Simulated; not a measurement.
# Pb2O7N2F2, PBE: a self-consistent calculation at fixed positions

Program: an electronic-structure code (development build), plane waves with its own PAW datasets. The cell is strained, with displaced atoms. It was generated, and needn't be a real material.

## Input

Lengths are in Å, energies in eV and positions fractional. Keys for the starting density, mixing and convergence are left out.

```yaml
crystal:
  lattice:
    - [-5.215254, -0.000339, 0.000228]
    - [-0.000216, 0.0005, 4.951457]
    - [0.000386, 7.594852, 2.476495]
  atoms:
    - { symbol: Pb, position: [0.999414, 0.126171, 0.764657] }
    - { symbol: Pb, position: [0.997188, 0.887577, 0.238879] }
    - { symbol: O, position: [0.489659, 0.280021, 0.77153] }
    - { symbol: O, position: [0.489837, 0.043926, 0.236971] }
    - { symbol: O, position: [0.284322, 0.684664, 0.622974] }
    - { symbol: O, position: [0.725688, 0.313122, 0.378482] }
    - { symbol: O, position: [0.725285, 0.682622, 0.622166] }
    - { symbol: O, position: [0.283912, 0.314798, 0.371237] }
    - { symbol: "N", position: [0.507494, 0.540718, 0.680885] }
    - { symbol: "N", position: [0.480027, 0.225093, 0.319825] }
    - { symbol: F, position: [0.74445, 0.762581, 0.996919] }
    - { symbol: F, position: [0.244825, 0.760148, 0.002882] }
    - { symbol: O, position: [0.996884, 0.290168, 0.012212] }
kpoints:
  mp_grid: { grid: [4, 4, 3], shift: [0.5, 0.0, 0.5] }
magnetization:
  spin_polarized: false
scf:
  occupations: { method: fermi_dirac }
  lower_state_search: "off"
hamiltonian:
  pseudopotentials: { kind: paw }
  xc: pbe
basis:
  ecutwfc: 420
```

## Result

- Free energy: -30153.8038 eV per cell, -2319.5234 eV per atom (its zero depends on the PAW datasets)
- Energy extrapolated to zero smearing: -30153.6083 eV per cell
- Valence electrons: 94
- k-points at the start of the run: 24
- Spin: not polarised

Electrons near each atom are the smooth valence density's integral over a sphere (radii in Å: Pb 1.40, O 0.95, N 1.02, F 0.96). The spheres may overlap, only waves up to 11 Å⁻¹ are summed, and the values aren't ionic charges.

| Atom | Electrons |
|---|---|
| Pb 1 | 11.72 |
| Pb 2 | 11.75 |
| O 3 | 5.87 |
| O 4 | 5.88 |
| O 5 | 5.70 |
| O 6 | 5.54 |
| O 7 | 5.73 |
| O 8 | 5.94 |
| N 9 | 6.03 |
| N 10 | 6.17 |
| F 11 | 6.54 |
| F 12 | 6.55 |
| O 13 | 5.35 |

Long-wave Fourier components of the smooth valence density, as its integral over the cell times exp(-iG·r), in electrons:

| h k l | d, Å | Re | Im |
|---|---|---|---|
| 0 0 1 | 7.595 | 2.51 | -0.60 |
| 1 0 0 | 5.215 | 4.22 | -0.49 |
| 0 1 1 | 4.708 | 7.61 | -2.82 |
| 0 1 0 | 4.707 | 7.07 | -2.55 |
| 1 0 -1 | 4.299 | 12.2 | 0.29 |
| 1 0 1 | 4.299 | 10.6 | -0.55 |
| 0 0 2 | 3.797 | -14.5 | 0.17 |
| 0 1 2 | 3.540 | 8.06 | 17.7 |
| 0 1 -1 | 3.540 | 8.81 | 16.5 |
| 1 1 1 | 3.495 | 11.1 | 3.60 |
| 1 1 0 | 3.495 | 10.8 | 2.79 |
| 1 -1 -1 | 3.495 | 11.2 | -2.94 |
| 1 -1 0 | 3.494 | 12.3 | -3.38 |
| 1 0 -2 | 3.070 | 1.60 | 1.88 |

This state isn't known to be the ground state.
